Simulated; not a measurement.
# Cs2TiC2, r2SCANh: a self-consistent calculation at fixed positions

Program: an electronic-structure code (development build), plane waves with its own PAW datasets. The cell is a known structure type with other elements put in, at an estimated volume. It was generated, and needn't be a real material.

## Input

Lengths are in Å, energies in eV and positions fractional. Keys for the starting density, mixing and convergence are left out.

```yaml
crystal:
  lattice:
    - [2.823857, 4.891063, 0.0]
    - [-2.823857, 4.891063, 0.0]
    - [0.0, 0.0, 5.320316]
  atoms:
    - { symbol: Cs, position: [0.3333, 0.3334, 0.2736] }
    - { symbol: Cs, position: [0.6667, 0.6666, 0.7264] }
    - { symbol: Ti, position: [0.0, 0.0, 0.0], spin: 1.0 }
    - { symbol: C, position: [0.0, 0.0, 0.3811] }
    - { symbol: C, position: [0.0, 0.0, 0.6189] }
kpoints:
  mp_grid: { grid: [2, 2, 2], shift: [0, 0, 0] }
magnetization:
  spin_polarized: true
scf:
  occupations: { method: fermi_dirac, width: 0.1091 }
hamiltonian:
  pseudopotentials: { kind: paw }
  xc: r2scanh
basis:
  ecutwfc: 500
```

## Result

The hybrid ran on the mesh above. Its free energy and density were then corrected to a 4×4×4 mesh, by adding the change that an r2SCAN run showed between the two meshes.

- Free energy: -14376.3818 eV per cell, -2875.2764 eV per atom (its zero depends on the PAW datasets)
- Valence electrons: 38
- k-points at the start of the run: 6
- Spin: collinear
- Total spin moment of the cell: about 3.8 μB

Electrons near each atom are the smooth valence density's integral over a sphere (radii in Å: Cs 1.40, Ti 1.40, C 1.06). The spheres may overlap, only waves up to 11 Å⁻¹ are summed, and the values aren't ionic charges. The spin moments are the program's own, from other spheres that don't overlap.

| Atom | Electrons | Spin moment, μB |
|---|---|---|
| Cs 1 | 6.71 | 0.09 |
| Cs 2 | 6.71 | 0.09 |
| Ti 3 | 11.07 | 1.12 |
| C 4 | 4.29 | 0.01 |
| C 5 | 4.29 | 0.01 |

Long-wave Fourier components of the smooth valence density, as its integral over the cell times exp(-iG·r), in electrons:

| h k l | d, Å | Re | Im |
|---|---|---|---|
| 0 0 1 | 5.320 | 3.05 | 0.00 |
| 0 1 0 | 4.891 | 10.8 | 0.00 |
| 1 0 0 | 4.891 | 10.8 | 0.00 |
| 1 1 0 | 4.891 | 10.8 | 0.00 |
| 0 1 1 | 3.601 | -2.18 | 0.00 |
| 0 1 -1 | 3.601 | 11.7 | 0.00 |
| 1 0 1 | 3.601 | -2.22 | 0.00 |
| 1 0 -1 | 3.601 | 11.7 | 0.00 |
| 1 1 1 | 3.601 | 11.7 | 0.00 |
| 1 1 -1 | 3.601 | -2.22 | 0.00 |
| 1 -1 0 | 2.824 | 16.6 | 0.00 |
| 1 2 0 | 2.824 | 16.6 | 0.00 |
| 2 1 0 | 2.824 | 16.7 | 0.00 |
| 0 0 2 | 2.660 | 2.26 | 0.00 |

This state isn't known to be the ground state.
